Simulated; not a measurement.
# Gd4As4ReY2, PBE: a self-consistent calculation at fixed positions

Program: an electronic-structure code (development build), plane waves with its own PAW datasets. The cell is a stack of two films. It was generated, and needn't be a real material.

## Input

Lengths are in Å, energies in eV and positions fractional. Keys for the starting density, mixing and convergence are left out.

```yaml
crystal:
  lattice:
    - [4.005721, 0.002756, 0.01999]
    - [2.000472, -3.496937, 0.006594]
    - [0.108249, 0.021267, 21.400134]
  atoms:
    - { symbol: Gd, position: [0.23948, 0.341432, 0.045203] }
    - { symbol: Gd, position: [0.558578, 0.690786, 0.215462] }
    - { symbol: Gd, position: [0.89356, 0.026561, 0.387285] }
    - { symbol: Gd, position: [0.224165, 0.354188, 0.561969] }
    - { symbol: As, position: [0.903012, 0.027023, 0.129262] }
    - { symbol: As, position: [0.22755, 0.353168, 0.303961] }
    - { symbol: As, position: [0.554764, 0.706859, 0.477141] }
    - { symbol: As, position: [0.893169, 0.024308, 0.649702] }
    - { symbol: Re, position: [0.510596, 0.452446, 0.845442] }
    - { symbol: "Y", position: [0.827813, 0.7757, 0.784355] }
    - { symbol: "Y", position: [0.167115, 0.139297, 0.904499] }
kpoints:
  mp_grid: { grid: [5, 5, 1], shift: [0.5, 0.5, 0.0] }
magnetization:
  spin_polarized: false
scf:
  occupations: { method: fermi_dirac }
  lower_state_search: "off"
hamiltonian:
  pseudopotentials: { kind: paw }
  xc: pbe
basis:
  ecutwfc: 420
```

## Result

- Free energy: -75297.0371 eV per cell, -6845.1852 eV per atom (its zero depends on the PAW datasets)
- Energy extrapolated to zero smearing: -75295.2950 eV per cell
- Valence electrons: 169
- k-points at the start of the run: 13
- Spin: not polarised

Electrons near each atom are the smooth valence density's integral over a sphere (radii in Å: Gd 1.40, As 1.40, Re 1.40, Y 1.40). The spheres may overlap, only waves up to 11 Å⁻¹ are summed, and the values aren't ionic charges.

| Atom | Electrons |
|---|---|
| Gd 1 | 15.83 |
| Gd 2 | 15.80 |
| Gd 3 | 15.79 |
| Gd 4 | 15.80 |
| As 5 | 14.17 |
| As 6 | 14.16 |
| As 7 | 14.13 |
| As 8 | 13.88 |
| Re 9 | 14.09 |
| Y 10 | 9.19 |
| Y 11 | 9.28 |

Long-wave Fourier components of the smooth valence density, as its integral over the cell times exp(-iG·r), in electrons:

| h k l | d, Å | Re | Im |
|---|---|---|---|
| 0 0 1 | 21.399 | -7.67 | -13.2 |
| 0 0 2 | 10.700 | 0.25 | 0.62 |
| 0 0 3 | 7.133 | -16.2 | 3.41 |
| 0 0 4 | 5.350 | -18.1 | -18.2 |
| 0 0 5 | 4.280 | 2.99 | -17.5 |
| 0 0 6 | 3.567 | 6.14 | -7.40 |
| 0 1 0 | 3.498 | 1.69 | -13.5 |
| 1 0 0 | 3.478 | 6.13 | -5.13 |
| 1 1 0 | 3.474 | 1.21 | 9.88 |
| 0 1 -1 | 3.454 | -7.17 | -8.02 |
| 0 1 1 | 3.451 | -2.24 | -10.1 |
| 1 0 1 | 3.438 | -5.22 | -5.45 |
| 1 1 1 | 3.433 | -8.29 | 3.69 |
| 1 0 -1 | 3.428 | 1.88 | -9.90 |

This state isn't known to be the ground state.
